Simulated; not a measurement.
# ScCl6K2, RPBE: a self-consistent calculation at fixed positions

Program: an electronic-structure code (development build), plane waves with its own PAW datasets. The cell is disordered. It was generated, and needn't be a real material.

## Input

Lengths are in Å, energies in eV and positions fractional. Keys for the starting density, mixing and convergence are left out.

```yaml
crystal:
  lattice:
    - [6.135507, -1.55466, -0.069036]
    - [-0.922817, 6.188098, -0.538226]
    - [2.901988, 0.125336, 6.897327]
  atoms:
    - { symbol: Sc, position: [0.365126, 0.075806, 0.702095] }
    - { symbol: Cl, position: [0.986322, 0.023842, 0.163769] }
    - { symbol: Cl, position: [0.072853, 0.213415, 0.490002] }
    - { symbol: Cl, position: [0.187197, 0.458835, 0.163979] }
    - { symbol: Cl, position: [0.265106, 0.84373, 0.332732] }
    - { symbol: Cl, position: [0.827837, 0.80833, 0.900146] }
    - { symbol: Cl, position: [0.104649, 0.567025, 0.702188] }
    - { symbol: K, position: [0.68151, 0.666488, 0.51945] }
    - { symbol: K, position: [0.667542, 0.279968, 0.066439] }
kpoints:
  mp_grid: { grid: [4, 3, 3], shift: [0.5, 0.5, 0.5] }
magnetization:
  spin_polarized: false
scf:
  occupations: { method: fermi_dirac }
  lower_state_search: "off"
hamiltonian:
  pseudopotentials: { kind: paw }
  xc: rpbe
basis:
  ecutwfc: 420
```

## Result

- Free energy: -11727.8787 eV per cell, -1303.0976 eV per atom (its zero depends on the PAW datasets)
- Energy extrapolated to zero smearing: -11727.7376 eV per cell
- Valence electrons: 71
- k-points at the start of the run: 18
- Spin: not polarised

Electrons near each atom are the smooth valence density's integral over a sphere (radii in Å: Sc 1.40, Cl 1.28, K 1.40). The spheres may overlap, only waves up to 11 Å⁻¹ are summed, and the values aren't ionic charges.

| Atom | Electrons |
|---|---|
| Sc 1 | 9.14 |
| Cl 2 | 6.15 |
| Cl 3 | 6.14 |
| Cl 4 | 6.14 |
| Cl 5 | 6.16 |
| Cl 6 | 6.20 |
| Cl 7 | 6.19 |
| K 8 | 7.82 |
| K 9 | 7.81 |

Long-wave Fourier components of the smooth valence density, as its integral over the cell times exp(-iG·r), in electrons:

| h k l | d, Å | Re | Im |
|---|---|---|---|
| 0 0 1 | 6.976 | -3.00 | -0.12 |
| 0 1 0 | 5.798 | 4.35 | 0.03 |
| 1 0 0 | 5.488 | 7.79 | -5.50 |
| 1 0 1 | 5.288 | 0.49 | 4.37 |
| 1 -1 0 | 5.010 | 2.98 | -4.10 |
| 1 -1 1 | 4.795 | 5.09 | -2.06 |
| 0 1 1 | 4.509 | -2.92 | -4.76 |
| 0 1 -1 | 4.411 | 3.40 | -6.00 |
| 1 0 -1 | 3.733 | 1.50 | 11.5 |
| 1 -1 -1 | 3.597 | -10.9 | -0.58 |
| 1 0 2 | 3.549 | -3.77 | 18.3 |
| 0 0 2 | 3.488 | -0.42 | -11.3 |
| 1 1 0 | 3.409 | -5.05 | -2.13 |
| 1 1 1 | 3.380 | 6.95 | -0.72 |

This state isn't known to be the ground state.
